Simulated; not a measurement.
# Ag4Na2, PBE: a self-consistent calculation at fixed positions

Program: an electronic-structure code (development build), plane waves with its own PAW datasets. The cell matches entry 1509675 of the Crystallography Open Database, at 1.006 times its volume per atom.

## Input

Lengths are in Å, energies in eV and positions fractional. Keys for the starting density, mixing and convergence are left out.

```yaml
crystal:
  lattice:
    - [0.0, 3.970037, 3.970037]
    - [3.970037, 0.0, 3.970037]
    - [3.970037, 3.970037, 0.0]
  atoms:
    - { symbol: Ag, position: [0.625, 0.625, 0.625] }
    - { symbol: Ag, position: [0.125, 0.625, 0.625] }
    - { symbol: Ag, position: [0.625, 0.625, 0.125] }
    - { symbol: Ag, position: [0.625, 0.125, 0.625] }
    - { symbol: Na, position: [0.0, 0.0, 0.0] }
    - { symbol: Na, position: [0.25, 0.25, 0.25] }
kpoints:
  mp_grid: { grid: [4, 4, 4], shift: [0.0, 0.0, 0.0] }
magnetization:
  spin_polarized: false
scf:
  occupations: { method: fermi_dirac }
  lower_state_search: "off"
hamiltonian:
  pseudopotentials: { kind: paw }
  xc: pbe
basis:
  ecutwfc: 420
```

## Result

- Free energy: -33335.6626 eV per cell, -5555.9438 eV per atom (its zero depends on the PAW datasets)
- Energy extrapolated to zero smearing: -33335.6156 eV per cell
- Valence electrons: 94
- k-points at the start of the run: 8
- Spin: not polarised

Electrons near each atom are the smooth valence density's integral over a sphere (radii in Å: Ag 1.40, Na 1.40). The spheres may overlap, only waves up to 11 Å⁻¹ are summed, and the values aren't ionic charges.

| Atom | Electrons |
|---|---|
| Ag 1 | 18.09 |
| Ag 2 | 18.09 |
| Ag 3 | 18.09 |
| Ag 4 | 18.09 |
| Na 5 | 8.28 |
| Na 6 | 8.28 |

Long-wave Fourier components of the smooth valence density, as its integral over the cell times exp(-iG·r), in electrons:

| h k l | d, Å | Re | Im |
|---|---|---|---|
| 0 0 1 | 4.584 | -14.7 | 14.7 |
| 0 1 0 | 4.584 | -14.7 | 14.7 |
| 1 0 0 | 4.584 | -14.7 | 14.7 |
| 1 1 1 | 4.584 | -14.7 | -14.7 |
| 0 1 -1 | 2.807 | 12.9 | 0.00 |
| 1 0 -1 | 2.807 | 12.9 | 0.00 |
| 1 1 2 | 2.807 | 12.9 | 0.00 |
| 1 2 1 | 2.807 | 12.9 | 0.00 |
| 1 -1 0 | 2.807 | 12.9 | 0.00 |
| 2 1 1 | 2.807 | 12.9 | 0.00 |
| 0 1 2 | 2.394 | 20.6 | 20.6 |
| 0 2 1 | 2.394 | 20.6 | 20.6 |
| 1 0 2 | 2.394 | 20.6 | 20.6 |
| 1 1 -1 | 2.394 | 20.6 | -20.6 |

This state isn't known to be the ground state.
